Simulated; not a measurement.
# I2N2Lu2, PBE0: a self-consistent calculation at fixed positions

Program: an electronic-structure code (development build), plane waves with its own PAW datasets. The cell is a known structure type with other elements put in, then strained and with its atoms displaced. It was generated, and needn't be a real material.

## Input

Lengths are in Å, energies in eV and positions fractional. Keys for the starting density, mixing and convergence are left out.

```yaml
crystal:
  lattice:
    - [4.118043, -0.116237, -0.060526]
    - [-0.116237, 3.888111, -0.067426]
    - [-0.139651, -0.155571, 8.987264]
  atoms:
    - { symbol: I, position: [0.00023, 0.53521, 0.672315] }
    - { symbol: I, position: [0.504841, 0.994099, 0.330544] }
    - { symbol: "N", position: [0.0094, 0.989546, 0.003192] }
    - { symbol: "N", position: [0.491555, 0.492373, 0.995802] }
    - { symbol: Lu, position: [0.986561, 0.489321, 0.12234] }
    - { symbol: Lu, position: [0.480811, 0.01456, 0.880187] }
kpoints:
  mp_grid: { grid: [3, 3, 1], shift: [0, 0, 0] }
magnetization:
  spin_polarized: false
scf:
  occupations: { method: fermi_dirac, width: 0.0109 }
hamiltonian:
  pseudopotentials: { kind: paw }
  xc: pbe0
basis:
  ecutwfc: 420
```

## Result

The hybrid ran on the mesh above. Its free energy and density were then corrected to a 5×5×2 mesh, by adding the change that a PBE run showed between the two meshes.

- Free energy: -45265.8892 eV per cell, -7544.3149 eV per atom (its zero depends on the PAW datasets)
- Valence electrons: 94
- k-points at the start of the run: 5
- Spin: not polarised

Electrons near each atom are the smooth valence density's integral over a sphere (radii in Å: I 1.40, N 1.02, Lu 1.40). The spheres may overlap, only waves up to 11 Å⁻¹ are summed, and the values aren't ionic charges.

| Atom | Electrons |
|---|---|
| I 1 | 15.10 |
| I 2 | 15.10 |
| N 3 | 4.77 |
| N 4 | 4.79 |
| Lu 5 | 22.96 |
| Lu 6 | 23.03 |

Long-wave Fourier components of the smooth valence density, as its integral over the cell times exp(-iG·r), in electrons:

| h k l | d, Å | Re | Im |
|---|---|---|---|
| 0 0 1 | 8.980 | 28.7 | -0.10 |
| 0 0 2 | 4.490 | -3.56 | 0.28 |
| 1 0 0 | 4.111 | 0.06 | -0.83 |
| 0 1 0 | 3.881 | 0.25 | 0.14 |
| 1 0 -1 | 3.784 | -3.05 | 4.18 |
| 1 0 1 | 3.694 | 3.06 | -6.50 |
| 0 1 -1 | 3.610 | 1.45 | -8.87 |
| 0 1 1 | 3.517 | -1.70 | 1.94 |
| 1 0 -2 | 3.081 | -4.17 | 51.7 |
| 0 0 3 | 2.993 | 4.44 | 0.06 |
| 0 1 -2 | 2.990 | -1.26 | -52.1 |
| 1 0 2 | 2.985 | 2.41 | -51.9 |
| 1 -1 0 | 2.909 | -45.9 | -5.73 |
| 0 1 2 | 2.885 | 2.58 | 47.7 |

This state isn't known to be the ground state.
